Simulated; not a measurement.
# Eu2Ru2Sn8, revPBE: a self-consistent calculation at fixed positions

Program: an electronic-structure code (development build), plane waves with its own PAW datasets. The cell is a known structure type with other elements put in, at an estimated volume. It was generated, and needn't be a real material.

## Input

Lengths are in Å, energies in eV and positions fractional. Keys for the starting density, mixing and convergence are left out.

```yaml
crystal:
  lattice:
    - [4.58282092, 0.0, 0.0]
    - [2.29141096, -8.56861655, 0.0]
    - [0.0, 0.0, -7.33910337]
  atoms:
    - { symbol: Eu, position: [0.3748, 0.2504, 0.75] }
    - { symbol: Eu, position: [0.6252, 0.7496, 0.25] }
    - { symbol: Ru, position: [0.71906, 0.56188, 0.75] }
    - { symbol: Ru, position: [0.28094, 0.43812, 0.25] }
    - { symbol: Sn, position: [0.18587, 0.62826, 0.9552] }
    - { symbol: Sn, position: [0.81413, 0.37174, 0.4552] }
    - { symbol: Sn, position: [0.81413, 0.37174, 0.0448] }
    - { symbol: Sn, position: [0.18587, 0.62826, 0.5448] }
    - { symbol: Sn, position: [0.56541, 0.86918, 0.75] }
    - { symbol: Sn, position: [0.43459, 0.13082, 0.25] }
    - { symbol: Sn, position: [0.0, 0.0, 0.0] }
    - { symbol: Sn, position: [0.0, 0.0, 0.5] }
kpoints:
  mp_grid: { grid: [4, 2, 3], shift: [0.5, 0.5, 0.0] }
magnetization:
  spin_polarized: false
scf:
  occupations: { method: methfessel_paxton, width: 0.0113 }
  lower_state_search: "off"
hamiltonian:
  pseudopotentials: { kind: paw }
  xc: revpbe
basis:
  ecutwfc: 420
```

## Result

- Free energy: -77548.4221 eV per cell, -6462.3685 eV per atom (its zero depends on the PAW datasets)
- Energy extrapolated to zero smearing: -77548.4225 eV per cell
- Valence electrons: 178
- k-points at the start of the run: 8
- Spin: not polarised

Electrons near each atom are the smooth valence density's integral over a sphere (radii in Å: Eu 1.40, Ru 1.40, Sn 1.40). The spheres may overlap, only waves up to 11 Å⁻¹ are summed, and the values aren't ionic charges.

| Atom | Electrons |
|---|---|
| Eu 1 | 14.73 |
| Eu 2 | 14.73 |
| Ru 3 | 15.23 |
| Ru 4 | 15.23 |
| Sn 5 | 12.33 |
| Sn 6 | 12.33 |
| Sn 7 | 12.33 |
| Sn 8 | 12.33 |
| Sn 9 | 12.27 |
| Sn 10 | 12.27 |
| Sn 11 | 12.21 |
| Sn 12 | 12.21 |

Long-wave Fourier components of the smooth valence density, as its integral over the cell times exp(-iG·r), in electrons:

| h k l | d, Å | Re | Im |
|---|---|---|---|
| 0 1 0 | 8.569 | -20.2 | 0.00 |
| 0 1 1 | 5.574 | -8.92 | 0.00 |
| 0 1 -1 | 5.574 | 8.92 | 0.00 |
| 1 0 0 | 4.427 | -4.28 | 0.00 |
| 1 1 0 | 4.427 | -4.25 | 0.00 |
| 0 2 0 | 4.284 | 10.6 | 0.00 |
| 1 0 1 | 3.791 | -4.46 | 0.00 |
| 1 0 -1 | 3.791 | 4.46 | 0.00 |
| 1 1 1 | 3.791 | 4.43 | 0.00 |
| 1 1 -1 | 3.791 | -4.43 | 0.00 |
| 0 2 1 | 3.700 | 7.48 | 0.00 |
| 0 2 -1 | 3.700 | -7.48 | 0.00 |
| 0 0 2 | 3.670 | -13.2 | 0.00 |
| 1 2 0 | 3.575 | 5.51 | 0.00 |

A later search on this cell and these settings reached a state 3.4 meV per atom lower, so the state above isn't the ground state.
